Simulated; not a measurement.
# NbTm, PBE: a self-consistent calculation at fixed positions

Program: an electronic-structure code (development build), plane waves with its own PAW datasets. The cell is a known structure type with other elements put in, then strained and with its atoms displaced. It was generated, and needn't be a real material.

## Input

Lengths are in Å, energies in eV and positions fractional. Keys for the starting density, mixing and convergence are left out.

```yaml
crystal:
  lattice:
    - [3.233066, -0.037621, 0.016864]
    - [-0.037621, 3.420409, -0.080862]
    - [0.016864, -0.080862, 3.362461]
  atoms:
    - { symbol: Nb, position: [0.018734, 0.998046, 0.999949] }
    - { symbol: Tm, position: [0.450094, 0.477169, 0.504182] }
kpoints:
  mp_grid: { grid: [6, 5, 5], shift: [0.5, 0.5, 0.5] }
magnetization:
  spin_polarized: false
scf:
  occupations: { method: fermi_dirac }
  lower_state_search: "off"
hamiltonian:
  pseudopotentials: { kind: paw }
  xc: pbe
basis:
  ecutwfc: 420
```

## Result

- Free energy: -17462.0268 eV per cell, -8731.0134 eV per atom (its zero depends on the PAW datasets)
- Energy extrapolated to zero smearing: -17461.9126 eV per cell
- Valence electrons: 36
- k-points at the start of the run: 75
- Spin: not polarised

Electrons near each atom are the smooth valence density's integral over a sphere (radii in Å: Nb 1.40, Tm 1.40). The spheres may overlap, only waves up to 11 Å⁻¹ are summed, and the values aren't ionic charges.

| Atom | Electrons |
|---|---|
| Nb 1 | 11.56 |
| Tm 2 | 21.40 |

Long-wave Fourier components of the smooth valence density, as its integral over the cell times exp(-iG·r), in electrons:

| h k l | d, Å | Re | Im |
|---|---|---|---|
| 0 1 0 | 3.417 | -8.98 | -2.33 |
| 0 0 1 | 3.360 | -9.13 | 0.44 |
| 1 0 0 | 3.232 | -8.33 | -5.95 |
| 0 1 -1 | 2.454 | 18.8 | 2.39 |
| 1 -1 0 | 2.375 | 18.2 | 1.63 |
| 0 1 1 | 2.341 | 18.0 | 1.61 |
| 1 0 1 | 2.340 | 17.6 | 3.19 |
| 1 1 0 | 2.322 | 16.6 | 5.32 |
| 1 0 -1 | 2.318 | 17.2 | 3.83 |
| 1 -1 1 | 1.977 | -7.68 | -2.12 |
| 1 1 -1 | 1.934 | -6.42 | -5.56 |
| 1 -1 -1 | 1.904 | -7.43 | -2.59 |
| 1 1 1 | 1.888 | -6.61 | -4.90 |
| 0 2 0 | 1.708 | 11.9 | 2.81 |

This state isn't known to be the ground state.
